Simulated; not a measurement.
# O6B2Hg6, r2SCAN: a self-consistent calculation at fixed positions

Program: an electronic-structure code (development build), plane waves with its own PAW datasets. The cell is a known structure type with other elements put in, then strained and with its atoms displaced. It was generated, and needn't be a real material.

## Input

Lengths are in Å, energies in eV and positions fractional. Keys for the starting density, mixing and convergence are left out.

```yaml
crystal:
  lattice:
    - [8.753361, 0.007183, 0.012859]
    - [-4.370459, 7.525155, 0.013494]
    - [0.005234, 0.009364, 3.590295]
  atoms:
    - { symbol: O, position: [0.561689, 0.151699, 0.29607] }
    - { symbol: O, position: [0.39568, 0.55567, 0.78675] }
    - { symbol: O, position: [0.849346, 0.415862, 0.29636] }
    - { symbol: O, position: [0.442051, 0.843616, 0.738497] }
    - { symbol: O, position: [0.574802, 0.426941, 0.27167] }
    - { symbol: O, position: [0.159626, 0.589863, 0.745399] }
    - { symbol: B, position: [0.663463, 0.344003, 0.28521] }
    - { symbol: B, position: [0.329062, 0.668178, 0.778057] }
    - { symbol: Hg, position: [0.293443, 0.359211, 0.23037] }
    - { symbol: Hg, position: [0.951079, 0.293974, 0.740288] }
    - { symbol: Hg, position: [0.640485, 0.942539, 0.25983] }
    - { symbol: Hg, position: [0.705039, 0.656077, 0.796255] }
    - { symbol: Hg, position: [0.056878, 0.703797, 0.284879] }
    - { symbol: Hg, position: [0.354266, 0.05499, 0.748841] }
kpoints:
  mp_grid: { grid: [3, 3, 5], shift: [0.0, 0.0, 0.0] }
magnetization:
  spin_polarized: false
scf:
  occupations: { method: fermi_dirac }
  lower_state_search: "off"
hamiltonian:
  pseudopotentials: { kind: paw }
  xc: r2scan
basis:
  ecutwfc: 500
```

## Result

- Free energy: -86687.4812 eV per cell, -6191.9629 eV per atom (its zero depends on the PAW datasets)
- Energy extrapolated to zero smearing: -86687.4325 eV per cell
- Valence electrons: 162
- k-points at the start of the run: 23
- Spin: not polarised

Electrons near each atom are the smooth valence density's integral over a sphere (radii in Å: O 0.95, B 1.15, Hg 1.40). The spheres may overlap, only waves up to 11 Å⁻¹ are summed, and the values aren't ionic charges.

| Atom | Electrons |
|---|---|
| O 1 | 5.79 |
| O 2 | 5.87 |
| O 3 | 5.80 |
| O 4 | 5.89 |
| O 5 | 5.92 |
| O 6 | 5.94 |
| B 7 | 5.23 |
| B 8 | 5.92 |
| Hg 9 | 18.49 |
| Hg 10 | 18.43 |
| Hg 11 | 18.45 |
| Hg 12 | 18.42 |
| Hg 13 | 18.44 |
| Hg 14 | 18.44 |

Long-wave Fourier components of the smooth valence density, as its integral over the cell times exp(-iG·r), in electrons:

| h k l | d, Å | Re | Im |
|---|---|---|---|
| 1 0 0 | 7.573 | -14.6 | -2.30 |
| 1 -1 0 | 7.562 | -14.2 | 2.85 |
| 0 1 0 | 7.529 | -14.1 | 1.05 |
| 2 -1 0 | 4.377 | -28.4 | 1.17 |
| 1 1 0 | 4.357 | -33.3 | 1.60 |
| 1 -2 0 | 4.351 | -32.8 | -1.47 |
| 2 0 0 | 3.786 | -2.33 | -0.87 |
| 2 -2 0 | 3.781 | -6.44 | 1.71 |
| 0 2 0 | 3.764 | -4.50 | 1.37 |
| 0 0 1 | 3.590 | -2.00 | 0.29 |
| 1 0 1 | 3.251 | 1.70 | 0.61 |
| 0 1 1 | 3.247 | -7.79 | 3.50 |
| 1 -1 -1 | 3.243 | 16.6 | 3.23 |
| 1 -1 1 | 3.243 | 4.49 | 3.47 |

This state isn't known to be the ground state.
